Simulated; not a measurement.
# Bi4V4O16, PBE: a self-consistent calculation at fixed positions

Program: an electronic-structure code (development build), plane waves with its own PAW datasets. The cell is a crystal's, with a point defect. It was generated, and needn't be a real material.

## Input

Lengths are in Å, energies in eV and positions fractional. Keys for the starting density, mixing and convergence are left out.

```yaml
crystal:
  lattice:
    - [-2.581752, 2.520959, 5.889975]
    - [5.161781, -0.003298, 0.000691]
    - [2.575157, 7.782045, -5.989108]
  atoms:
    - { symbol: Bi, position: [0.056867, 0.616581, 0.816015] }
    - { symbol: Bi, position: [0.561743, 0.624138, 0.312396] }
    - { symbol: Bi, position: [0.431096, 0.367445, 0.684362] }
    - { symbol: Bi, position: [0.941486, 0.381546, 0.186332] }
    - { symbol: V, position: [0.314793, 0.123985, 0.063094] }
    - { symbol: V, position: [0.812781, 0.13415, 0.561464] }
    - { symbol: V, position: [0.188583, 0.882144, 0.431939] }
    - { symbol: O, position: [0.691665, 0.884625, 0.942173] }
    - { symbol: O, position: [0.050723, 0.340196, 0.648379] }
    - { symbol: O, position: [0.553612, 0.338695, 0.148853] }
    - { symbol: O, position: [0.379059, 0.704553, 0.467784] }
    - { symbol: O, position: [0.874296, 0.71785, 0.964159] }
    - { symbol: O, position: [0.304237, 0.065739, 0.901347] }
    - { symbol: O, position: [0.798999, 0.062596, 0.394932] }
    - { symbol: O, position: [0.23502, 0.209043, 0.330482] }
    - { symbol: O, position: [0.738618, 0.210506, 0.826159] }
    - { symbol: V, position: [0.445157, 0.660312, 0.854549] }
    - { symbol: O, position: [0.945416, 0.658955, 0.351959] }
    - { symbol: O, position: [0.118449, 0.289464, 0.0325] }
    - { symbol: O, position: [0.624005, 0.296277, 0.531797] }
    - { symbol: O, position: [0.195247, 0.938591, 0.599983] }
    - { symbol: O, position: [0.694452, 0.933611, 0.102435] }
    - { symbol: O, position: [0.265321, 0.802698, 0.167861] }
    - { symbol: O, position: [0.760302, 0.792252, 0.670908] }
kpoints:
  mp_grid: { grid: [3, 4, 2], shift: [0.5, 0.0, 0.5] }
magnetization:
  spin_polarized: false
scf:
  occupations: { method: fermi_dirac }
  lower_state_search: "off"
hamiltonian:
  pseudopotentials: { kind: paw }
  xc: pbe
total_charge: -1
basis:
  ecutwfc: 420
```

## Result

- Free energy: -70294.8986 eV per cell, -2928.9541 eV per atom (its zero depends on the PAW datasets)
- Energy extrapolated to zero smearing: -70294.7421 eV per cell
- Valence electrons: 209
- k-points at the start of the run: 12
- Spin: not polarised

Electrons near each atom are the smooth valence density's integral over a sphere (radii in Å: Bi 1.40, V 1.40, O 0.95). The spheres may overlap, only waves up to 11 Å⁻¹ are summed, and the values aren't ionic charges.

| Atom | Electrons |
|---|---|
| Bi 1 | 12.72 |
| Bi 2 | 12.53 |
| Bi 3 | 12.74 |
| Bi 4 | 12.51 |
| V 5 | 14.69 |
| V 6 | 14.37 |
| V 7 | 14.37 |
| O 8 | 5.54 |
| O 9 | 5.74 |
| O 10 | 5.71 |
| O 11 | 5.68 |
| O 12 | 5.46 |
| O 13 | 5.70 |
| O 14 | 5.67 |
| O 15 | 5.73 |
| O 16 | 5.47 |
| V 17 | 12.68 |
| O 18 | 5.71 |
| O 19 | 5.67 |
| O 20 | 5.71 |
| O 21 | 5.66 |
| O 22 | 5.49 |
| O 23 | 5.72 |
| O 24 | 5.64 |

Long-wave Fourier components of the smooth valence density, as its integral over the cell times exp(-iG·r), in electrons:

| h k l | d, Å | Re | Im |
|---|---|---|---|
| 0 0 1 | 9.512 | -1.62 | 1.71 |
| 1 0 0 | 6.205 | -2.97 | -7.10 |
| 1 0 -1 | 5.914 | -2.98 | -3.13 |
| 0 0 2 | 4.756 | 1.92 | 1.66 |
| 0 1 0 | 4.731 | 0.25 | -0.88 |
| 1 -1 -1 | 4.731 | 7.02 | -0.83 |
| 1 0 1 | 4.690 | -3.78 | -7.91 |
| 1 -1 0 | 4.524 | -1.07 | -0.07 |
| 0 1 1 | 4.520 | -4.96 | -3.83 |
| 1 0 -2 | 4.331 | -2.76 | -0.73 |
| 0 1 -1 | 4.000 | -3.20 | 4.66 |
| 1 -1 -2 | 3.996 | 0.21 | -3.91 |
| 1 -1 1 | 3.648 | -3.53 | -0.94 |
| 0 1 2 | 3.644 | -3.03 | -7.89 |

This state isn't known to be the ground state.
